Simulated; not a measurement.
# Ag6S8P2, r2SCAN: a self-consistent calculation at fixed positions

Program: an electronic-structure code (development build), plane waves with its own PAW datasets. The cell is a slab in vacuum. It was generated, and needn't be a real material.

## Input

Lengths are in Å, energies in eV and positions fractional. Keys for the starting density, mixing and convergence are left out.

```yaml
crystal:
  lattice:
    - [7.727036, 0.0, 0.0]
    - [0.060163, 6.70343, 0.0]
    - [0.0, 0.0, 21.64270251]
  atoms:
    - { symbol: Ag, position: [0.000586, 0.647952, 0.41171238] }
    - { symbol: Ag, position: [0.489414, 0.352685, 0.56039962] }
    - { symbol: S, position: [0.995435, 0.301847, 0.45867086] }
    - { symbol: S, position: [0.485961, 0.693278, 0.60725792] }
    - { symbol: S, position: [0.992596, 0.586595, 0.59015671] }
    - { symbol: S, position: [0.494548, 0.422887, 0.44363447] }
    - { symbol: S, position: [0.721956, 0.846957, 0.42868046] }
    - { symbol: S, position: [0.770137, 0.161464, 0.58388644] }
    - { symbol: S, position: [0.272208, 0.84423, 0.43325103] }
    - { symbol: S, position: [0.214461, 0.159477, 0.5835892] }
    - { symbol: Ag, position: [0.725501, 0.202902, 0.3931329] }
    - { symbol: Ag, position: [0.768116, 0.797975, 0.54584237] }
    - { symbol: Ag, position: [0.266729, 0.21003, 0.39274208] }
    - { symbol: Ag, position: [0.22268, 0.808331, 0.54267032] }
    - { symbol: P, position: [0.981623, 0.310866, 0.55464341] }
    - { symbol: P, position: [0.491322, 0.699493, 0.40294626] }
kpoints:
  mp_grid: { grid: [3, 3, 1], shift: [0.5, 0.0, 0.0] }
magnetization:
  spin_polarized: false
scf:
  occupations: { method: fermi_dirac, width: 0.0101 }
  lower_state_search: "off"
hamiltonian:
  pseudopotentials: { kind: paw }
  xc: r2scan
efield:
  axis: 3
  dipole_correction: true
  amplitude: -0.292
basis:
  ecutwfc: 500
```

## Result

- Free energy: -54388.2217 eV per cell, -3399.2639 eV per atom (its zero depends on the PAW datasets)
- Energy extrapolated to zero smearing: -54388.2180 eV per cell
- Valence electrons: 172
- k-points at the start of the run: 5
- Spin: not polarised

Electrons near each atom are the smooth valence density's integral over a sphere (radii in Å: Ag 1.40, S 1.32, P 1.39). The spheres may overlap, only waves up to 11 Å⁻¹ are summed, and the values aren't ionic charges.

| Atom | Electrons |
|---|---|
| Ag 1 | 17.98 |
| Ag 2 | 18.01 |
| S 3 | 5.51 |
| S 4 | 5.12 |
| S 5 | 5.52 |
| S 6 | 5.50 |
| S 7 | 5.44 |
| S 8 | 5.46 |
| S 9 | 5.54 |
| S 10 | 5.36 |
| Ag 11 | 17.96 |
| Ag 12 | 18.02 |
| Ag 13 | 17.94 |
| Ag 14 | 18.07 |
| P 15 | 5.47 |
| P 16 | 5.07 |

Long-wave Fourier components of the smooth valence density, as the integral over the cell of the density times exp(-iG·r), in electrons:

| h k l | d, Å | Re | Im |
|---|---|---|---|
| 0 0 1 | 21.643 | -150 | -12.7 |
| 0 0 2 | 10.821 | 91.5 | 16.0 |
| 1 0 0 | 7.727 | 0.51 | -1.15 |
| 1 0 1 | 7.277 | -0.99 | -5.08 |
| 1 0 -1 | 7.277 | -0.72 | 7.26 |
| 0 0 3 | 7.214 | -21.1 | -5.76 |
| 0 1 0 | 6.703 | -3.94 | -0.35 |
| 0 1 1 | 6.403 | -8.77 | -5.27 |
| 0 1 -1 | 6.403 | 15.9 | -1.15 |
| 1 0 2 | 6.288 | 1.69 | 10.1 |
| 1 0 -2 | 6.288 | 1.23 | -12.0 |
| 0 1 2 | 5.699 | 16.2 | 14.2 |
| 0 1 -2 | 5.699 | -21.2 | 9.53 |
| 0 0 4 | 5.411 | -36.6 | -15.2 |

This state isn't known to be the ground state.
